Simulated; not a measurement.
# Fe3As3Mn3, PBE: a self-consistent calculation at fixed positions

Program: an electronic-structure code (development build), plane waves with its own PAW datasets. The cell is strained, with displaced atoms. It was generated, and needn't be a real material.

## Input

Lengths are in Å, energies in eV and positions fractional. Keys for the starting density, mixing and convergence are left out.

```yaml
crystal:
  lattice:
    - [6.341732, 0.020847, 0.035028]
    - [-3.152812, 5.413975, 0.000991]
    - [0.019821, 0.012091, 3.561005]
  atoms:
    - { symbol: Fe, position: [0.257747, 0.007406, 0.991186] }
    - { symbol: Fe, position: [0.743227, 0.74438, 0.004441] }
    - { symbol: Fe, position: [0.001446, 0.255266, 0.993684] }
    - { symbol: As, position: [0.333284, 0.677263, 0.000752] }
    - { symbol: As, position: [0.66184, 0.339752, 0.993671] }
    - { symbol: As, position: [0.988596, 0.99716, 0.509226] }
    - { symbol: Mn, position: [0.584237, 0.986925, 0.495828] }
    - { symbol: Mn, position: [0.406929, 0.41636, 0.502883] }
    - { symbol: Mn, position: [0.008464, 0.591649, 0.500613] }
kpoints:
  mp_grid: { grid: [4, 4, 5], shift: [0.0, 0.0, 0.5] }
magnetization:
  spin_polarized: false
scf:
  occupations: { method: fermi_dirac }
  lower_state_search: "off"
hamiltonian:
  pseudopotentials: { kind: paw }
  xc: pbe
basis:
  ecutwfc: 420
```

## Result

- Free energy: -39704.9222 eV per cell, -4411.6580 eV per atom (its zero depends on the PAW datasets)
- Energy extrapolated to zero smearing: -39704.5966 eV per cell
- Valence electrons: 138
- k-points at the start of the run: 42
- Spin: not polarised

Electrons near each atom are the smooth valence density's integral over a sphere (radii in Å: Fe 1.40, As 1.40, Mn 1.40). The spheres may overlap, only waves up to 11 Å⁻¹ are summed, and the values aren't ionic charges.

| Atom | Electrons |
|---|---|
| Fe 1 | 15.97 |
| Fe 2 | 16.05 |
| Fe 3 | 15.96 |
| As 4 | 14.53 |
| As 5 | 14.44 |
| As 6 | 14.64 |
| Mn 7 | 14.48 |
| Mn 8 | 14.44 |
| Mn 9 | 14.44 |

Long-wave Fourier components of the smooth valence density, as its integral over the cell times exp(-iG·r), in electrons:

| h k l | d, Å | Re | Im |
|---|---|---|---|
| 1 0 0 | 5.490 | 3.39 | -0.73 |
| 1 -1 0 | 5.459 | 4.90 | 1.69 |
| 0 1 0 | 5.424 | 4.27 | 1.91 |
| 0 0 1 | 3.561 | 14.3 | 1.84 |
| 2 -1 0 | 3.171 | 4.63 | 6.23 |
| 1 1 0 | 3.150 | 3.93 | -3.78 |
| 1 -2 0 | 3.132 | 6.25 | -0.12 |
| 1 0 1 | 3.005 | -1.86 | 1.04 |
| 1 -1 1 | 2.991 | -0.97 | -2.06 |
| 0 1 1 | 2.986 | -0.54 | -0.93 |
| 1 -1 -1 | 2.974 | -2.38 | -3.01 |
| 1 0 -1 | 2.970 | -3.40 | -0.87 |
| 0 1 -1 | 2.967 | -3.07 | -2.02 |
| 2 0 0 | 2.745 | 8.01 | 0.45 |

This state isn't known to be the ground state.
